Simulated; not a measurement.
# Mn2V2As2, revPBE +U: a self-consistent calculation at fixed positions

Program: an electronic-structure code (development build), plane waves with its own PAW datasets. The cell is strained, with displaced atoms. It was generated, and needn't be a real material.

## Input

Lengths are in Å, energies in eV and positions fractional. Keys for the starting density, mixing and convergence are left out.

```yaml
crystal:
  lattice:
    - [3.845296, 0.021453, 0.023021]
    - [0.021453, 3.631061, -0.002422]
    - [0.040098, -0.004218, 6.384478]
  atoms:
    - { symbol: Mn, position: [0.965618, 0.470266, 0.332277], spin: 4.5 }
    - { symbol: Mn, position: [0.508677, 0.064085, 0.634102], spin: 4.5 }
    - { symbol: V, position: [0.981557, 0.988618, 0.020942], spin: 2.0 }
    - { symbol: V, position: [0.494165, 0.523962, 0.009081], spin: 2.0 }
    - { symbol: As, position: [0.021578, 0.461697, 0.71671], spin: 0.0 }
    - { symbol: As, position: [0.539372, 0.996364, 0.285676], spin: 0.0 }
kpoints:
  mp_grid: { grid: [5, 5, 3], shift: [0.5, 0.5, 0.5] }
magnetization:
  spin_polarized: true
  magnetic_field: 102.92
scf:
  occupations: { method: fermi_dirac }
hamiltonian:
  pseudopotentials: { kind: paw }
  xc: revpbe
  hubbard:
    projectors: all-electron-ortho-atomic
    sites:
      - { species: Mn, l: d, u_eff: 6.44 }
      - { species: V, l: d, u_eff: 6.24 }
basis:
  ecutwfc: 420
```

## Result

- Free energy: -23342.3729 eV per cell, -3890.3955 eV per atom (its zero depends on the PAW datasets)
- Energy extrapolated to zero smearing: -23342.3518 eV per cell
- Valence electrons: 86
- k-points at the start of the run: 38
- Spin: collinear
- Total spin moment of the cell: about 0.1 μB

Electrons near each atom are the smooth valence density's integral over a sphere (radii in Å: Mn 1.40, V 1.40, As 1.40). The spheres may overlap, only waves up to 11 Å⁻¹ are summed, and the values aren't ionic charges. The spin moments are the program's own, from other spheres that don't overlap.

| Atom | Electrons | Spin moment, μB |
|---|---|---|
| Mn 1 | 14.40 | -4.15 |
| Mn 2 | 14.38 | 4.04 |
| V 3 | 12.53 | 2.61 |
| V 4 | 12.47 | -2.66 |
| As 5 | 14.56 | -0.03 |
| As 6 | 14.84 | 0.02 |

Long-wave Fourier components of the smooth valence density, as its integral over the cell times exp(-iG·r), in electrons:

| h k l | d, Å | Re | Im |
|---|---|---|---|
| 0 0 1 | 6.384 | 1.56 | -3.81 |
| 1 0 0 | 3.845 | -0.04 | 5.22 |
| 0 1 0 | 3.631 | -0.30 | -6.95 |
| 1 0 1 | 3.312 | 7.73 | 1.43 |
| 1 0 -1 | 3.276 | -3.73 | -3.64 |
| 0 0 2 | 3.192 | -8.47 | -4.53 |
| 0 1 -1 | 3.158 | -5.79 | 10.6 |
| 0 1 1 | 3.154 | 2.67 | 1.73 |
| 1 1 0 | 2.655 | -20.4 | 2.12 |
| 1 -1 0 | 2.625 | -20.7 | 4.07 |
| 1 0 2 | 2.471 | -6.40 | 6.80 |
| 1 1 1 | 2.458 | 24.1 | -0.98 |
| 1 1 -1 | 2.445 | 30.3 | -0.28 |
| 1 0 -2 | 2.441 | -1.64 | -9.46 |

This state isn't known to be the ground state.
